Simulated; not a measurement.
# Ce2Fe10, PBE: a self-consistent calculation at fixed positions

Program: an electronic-structure code (development build), plane waves with its own PAW datasets. The cell is strained, with displaced atoms. It was generated, and needn't be a real material.

## Input

Lengths are in Å, energies in eV and positions fractional. Keys for the starting density, mixing and convergence are left out.

```yaml
crystal:
  lattice:
    - [2.458152, 4.176206, 0.043071]
    - [-2.572317, 4.283053, 4.256469]
    - [2.41979, -4.113124, 3.985005]
  atoms:
    - { symbol: Ce, position: [0.984537, 0.005746, 0.008746] }
    - { symbol: Ce, position: [0.018398, 0.48082, 0.505137] }
    - { symbol: Fe, position: [0.318545, 0.680613, 0.342848] }
    - { symbol: Fe, position: [0.31908, 0.154003, 0.812352] }
    - { symbol: Fe, position: [0.630877, 0.827483, 0.159664] }
    - { symbol: Fe, position: [0.669896, 0.342338, 0.665318] }
    - { symbol: Fe, position: [0.507168, 0.511219, 0.015707] }
    - { symbol: Fe, position: [0.518203, 0.006667, 0.506281] }
    - { symbol: Fe, position: [0.472132, 0.275763, 0.207743] }
    - { symbol: Fe, position: [0.504619, 0.767359, 0.764754] }
    - { symbol: Fe, position: [0.038064, 0.485274, 0.033301] }
    - { symbol: Fe, position: [0.01659, 0.987366, 0.499324] }
kpoints:
  mp_grid: { grid: [4, 3, 3], shift: [0.0, 0.5, 0.5] }
magnetization:
  spin_polarized: false
scf:
  occupations: { method: fermi_dirac }
  lower_state_search: "off"
hamiltonian:
  pseudopotentials: { kind: paw }
  xc: pbe
basis:
  ecutwfc: 420
```

## Result

- Free energy: -57953.1280 eV per cell, -4829.4273 eV per atom (its zero depends on the PAW datasets)
- Energy extrapolated to zero smearing: -57952.6337 eV per cell
- Valence electrons: 184
- k-points at the start of the run: 19
- Spin: not polarised

Electrons near each atom are the smooth valence density's integral over a sphere (radii in Å: Ce 1.40, Fe 1.40). The spheres may overlap, only waves up to 11 Å⁻¹ are summed, and the values aren't ionic charges.

| Atom | Electrons |
|---|---|
| Ce 1 | 9.49 |
| Ce 2 | 9.51 |
| Fe 3 | 16.05 |
| Fe 4 | 16.11 |
| Fe 5 | 16.01 |
| Fe 6 | 15.83 |
| Fe 7 | 16.16 |
| Fe 8 | 15.99 |
| Fe 9 | 16.28 |
| Fe 10 | 16.01 |
| Fe 11 | 16.24 |
| Fe 12 | 16.02 |

Long-wave Fourier components of the smooth valence density, as its integral over the cell times exp(-iG·r), in electrons:

| h k l | d, Å | Re | Im |
|---|---|---|---|
| 0 1 0 | 6.095 | 0.28 | 0.79 |
| 0 0 1 | 5.779 | 2.74 | -2.10 |
| 0 1 -1 | 4.276 | -39.8 | -8.87 |
| 1 0 0 | 4.247 | -39.3 | -7.31 |
| 1 1 0 | 4.209 | -1.21 | -3.99 |
| 1 1 -1 | 4.184 | -38.1 | 1.55 |
| 1 0 -1 | 4.143 | -1.98 | 0.84 |
| 0 1 1 | 4.116 | -12.3 | 6.30 |
| 0 2 0 | 3.047 | 10.0 | 8.89 |
| 1 -1 0 | 3.039 | 0.23 | 4.64 |
| 1 2 -1 | 3.018 | 5.05 | 2.41 |
| 1 2 0 | 2.997 | 9.41 | -1.12 |
| 1 0 1 | 2.982 | -8.58 | -1.55 |
| 1 -1 -1 | 2.971 | 8.48 | 5.92 |

This state isn't known to be the ground state.
